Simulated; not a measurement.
# Rb2Cu2Yb2S6, a composed functional: a self-consistent calculation at fixed positions

Program: an electronic-structure code (development build), plane waves with its own PAW datasets. The cell is a known structure type with other elements put in, then strained and with its atoms displaced. It was generated, and needn't be a real material.

## Input

Lengths are in Å, energies in eV and positions fractional. Keys for the starting density, mixing and convergence are left out.

```yaml
crystal:
  lattice:
    - [4.172459, 0.175558, -0.118732]
    - [1.767826, -7.241487, -0.051063]
    - [0.306352, 0.011813, -10.327]
  atoms:
    - { symbol: Rb, position: [0.736027, 0.51204, 0.749412] }
    - { symbol: Rb, position: [0.270904, 0.484374, 0.244495] }
    - { symbol: Cu, position: [0.495457, 0.067065, 0.747771] }
    - { symbol: Cu, position: [0.527794, 0.931529, 0.250143] }
    - { symbol: Yb, position: [0.980899, 0.008738, 0.002388] }
    - { symbol: Yb, position: [0.014597, 0.995385, 0.504735] }
    - { symbol: S, position: [0.043128, 0.88712, 0.735346] }
    - { symbol: S, position: [0.933728, 0.117311, 0.247548] }
    - { symbol: S, position: [0.376232, 0.240305, 0.941641] }
    - { symbol: S, position: [0.616432, 0.747802, 0.440069] }
    - { symbol: S, position: [0.610673, 0.76263, 0.056334] }
    - { symbol: S, position: [0.404533, 0.235279, 0.551859] }
kpoints:
  mp_grid: { grid: [5, 3, 2], shift: [0.5, 0.5, 0.5] }
magnetization:
  spin_polarized: false
scf:
  occupations: { method: cold, width: 0.0298 }
  lower_state_search: "off"
hamiltonian:
  pseudopotentials: { kind: paw }
  xc:
    exchange: { pbe: { weight: 1.0, kappa: 1.145, mu: 0.1167 } }
    correlation: pbesol
basis:
  ecutwfc: 420
```

## Result

- Free energy: -52256.3699 eV per cell, -4354.6975 eV per atom (its zero depends on the PAW datasets)
- Energy extrapolated to zero smearing: -52256.3699 eV per cell
- Valence electrons: 140
- k-points at the start of the run: 15
- Spin: not polarised

Electrons near each atom are the smooth valence density's integral over a sphere (radii in Å: Rb 1.40, Cu 1.40, Yb 1.40, S 1.32). The spheres may overlap, only waves up to 11 Å⁻¹ are summed, and the values aren't ionic charges.

| Atom | Electrons |
|---|---|
| Rb 1 | 7.45 |
| Rb 2 | 7.45 |
| Cu 3 | 18.47 |
| Cu 4 | 18.47 |
| Yb 5 | 22.00 |
| Yb 6 | 22.04 |
| S 7 | 5.32 |
| S 8 | 5.28 |
| S 9 | 5.26 |
| S 10 | 5.20 |
| S 11 | 5.24 |
| S 12 | 5.23 |

Long-wave Fourier components of the smooth valence density, as its integral over the cell times exp(-iG·r), in electrons:

| h k l | d, Å | Re | Im |
|---|---|---|---|
| 0 0 1 | 10.314 | -0.48 | 0.10 |
| 0 1 0 | 7.309 | 70.8 | -0.69 |
| 0 1 1 | 5.968 | 13.2 | -1.39 |
| 0 1 -1 | 5.960 | -14.1 | -2.57 |
| 0 0 2 | 5.157 | -1.47 | -3.36 |
| 0 1 2 | 4.217 | 15.2 | -3.22 |
| 0 1 -2 | 4.211 | 14.6 | 2.10 |
| 1 0 0 | 4.090 | -0.28 | 3.63 |
| 1 1 0 | 3.910 | 3.84 | 2.45 |
| 1 0 1 | 3.878 | -1.45 | 3.84 |
| 1 0 -1 | 3.730 | 1.79 | 2.79 |
| 1 1 1 | 3.725 | -6.22 | 2.75 |
| 0 2 0 | 3.655 | 53.9 | -1.16 |
| 1 1 -1 | 3.592 | 5.13 | 1.30 |

This state isn't known to be the ground state.
